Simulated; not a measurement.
# In4Sb8Se15SBr4, r2SCAN: a self-consistent calculation at fixed positions

Program: an electronic-structure code (development build), plane waves with its own PAW datasets. The cell is a crystal's, with a point defect. It was generated, and needn't be a real material.

## Input

Lengths are in Å, energies in eV and positions fractional. Keys for the starting density, mixing and convergence are left out.

```yaml
crystal:
  lattice:
    - [0.021029, 7.802102, -0.021696]
    - [10.101635, -1.923239, 0.030578]
    - [-4.658204, -1.934482, -10.240914]
  atoms:
    - { symbol: In, position: [0.872049, 0.112262, 0.452164] }
    - { symbol: In, position: [0.390325, 0.107194, 0.463889] }
    - { symbol: In, position: [0.58833, 0.887266, 0.544763] }
    - { symbol: In, position: [0.116339, 0.877886, 0.565192] }
    - { symbol: Sb, position: [0.665342, 0.333359, 0.22832] }
    - { symbol: Sb, position: [0.136194, 0.32304, 0.243668] }
    - { symbol: Sb, position: [0.884435, 0.688504, 0.765684] }
    - { symbol: Sb, position: [0.306136, 0.685713, 0.762987] }
    - { symbol: Sb, position: [0.192014, 0.717248, 0.094291] }
    - { symbol: Sb, position: [0.672516, 0.668448, 0.0873] }
    - { symbol: Sb, position: [0.268971, 0.327255, 0.929157] }
    - { symbol: Sb, position: [0.7731, 0.288517, 0.912762] }
    - { symbol: Se, position: [0.93707, 0.077024, 0.635105] }
    - { symbol: Se, position: [0.448214, 0.092438, 0.665145] }
    - { symbol: Se, position: [0.548388, 0.919882, 0.355921] }
    - { symbol: Se, position: [0.0491, 0.92833, 0.343165] }
    - { symbol: Se, position: [0.451292, 0.50491, 0.162332] }
    - { symbol: S, position: [0.885502, 0.514558, 0.13904] }
    - { symbol: Se, position: [0.087899, 0.517817, 0.885767] }
    - { symbol: Se, position: [0.573741, 0.506558, 0.872329] }
    - { symbol: Se, position: [0.326438, 0.104463, 0.197502] }
    - { symbol: Se, position: [0.851936, 0.134815, 0.217538] }
    - { symbol: Se, position: [0.145975, 0.850779, 0.771268] }
    - { symbol: Se, position: [0.670475, 0.859244, 0.770095] }
    - { symbol: Se, position: [0.053911, 0.186127, 0.00381] }
    - { symbol: Se, position: [0.545955, 0.180749, 0.972527] }
    - { symbol: Se, position: [0.463673, 0.839171, 0.012389] }
    - { symbol: Se, position: [0.927666, 0.818576, 0.012769] }
    - { symbol: Br, position: [0.753675, 0.341867, 0.54485] }
    - { symbol: Br, position: [0.184185, 0.293058, 0.505042] }
    - { symbol: Br, position: [0.773629, 0.68391, 0.468519] }
    - { symbol: Br, position: [0.27014, 0.647838, 0.464997] }
kpoints:
  mp_grid: { grid: [3, 2, 2], shift: [0.0, 0.5, 0.0] }
magnetization:
  spin_polarized: false
scf:
  occupations: { method: fermi_dirac }
  lower_state_search: "off"
hamiltonian:
  pseudopotentials: { kind: paw }
  xc: r2scan
total_charge: -2
basis:
  ecutwfc: 500
```

## Result

- Free energy: -168675.8199 eV per cell, -5271.1194 eV per atom (its zero depends on the PAW datasets)
- Energy extrapolated to zero smearing: -168675.7028 eV per cell
- Valence electrons: 448
- k-points at the start of the run: 6
- Spin: not polarised

Electrons near each atom are the smooth valence density's integral over a sphere (radii in Å: In 1.40, Sb 1.40, Se 1.40, S 1.32, Br 1.40). The spheres may overlap, only waves up to 11 Å⁻¹ are summed, and the values aren't ionic charges.

| Atom | Electrons |
|---|---|
| In 1 | 11.79 |
| In 2 | 11.60 |
| In 3 | 11.66 |
| In 4 | 11.52 |
| Sb 5 | 12.95 |
| Sb 6 | 13.08 |
| Sb 7 | 13.22 |
| Sb 8 | 13.22 |
| Sb 9 | 13.10 |
| Sb 10 | 13.25 |
| Sb 11 | 13.12 |
| Sb 12 | 13.19 |
| Se 13 | 15.39 |
| Se 14 | 15.30 |
| Se 15 | 15.39 |
| Se 16 | 15.13 |
| Se 17 | 15.16 |
| S 18 | 5.31 |
| Se 19 | 15.23 |
| Se 20 | 15.26 |
| Se 21 | 14.91 |
| Se 22 | 15.13 |
| Se 23 | 15.59 |
| Se 24 | 15.06 |
| Se 25 | 15.26 |
| Se 26 | 15.34 |
| Se 27 | 15.06 |
| Se 28 | 15.13 |
| Br 29 | 6.15 |
| Br 30 | 6.23 |
| Br 31 | 6.18 |
| Br 32 | 6.13 |

Long-wave Fourier components of the smooth valence density, as its integral over the cell times exp(-iG·r), in electrons:

| h k l | d, Å | Re | Im |
|---|---|---|---|
| 0 0 1 | 10.235 | 52.9 | 3.79 |
| 0 1 0 | 9.192 | 51.4 | 5.54 |
| 0 1 -1 | 8.929 | -26.2 | 2.37 |
| 1 0 0 | 7.406 | -1.86 | -1.88 |
| 1 0 -1 | 6.911 | -7.58 | -9.05 |
| 1 -1 0 | 6.720 | 2.26 | 1.64 |
| 1 -1 1 | 5.803 | 17.6 | -20.5 |
| 0 1 1 | 5.752 | -108 | -4.18 |
| 1 1 -1 | 5.603 | 24.9 | 11.7 |
| 0 1 -2 | 5.560 | 3.34 | 7.16 |
| 1 -1 -1 | 5.449 | -2.62 | 11.3 |
| 1 0 1 | 5.374 | -8.45 | 4.28 |
| 1 1 0 | 5.130 | 12.1 | 2.03 |
| 0 0 2 | 5.117 | 9.40 | 0.66 |

This state isn't known to be the ground state.
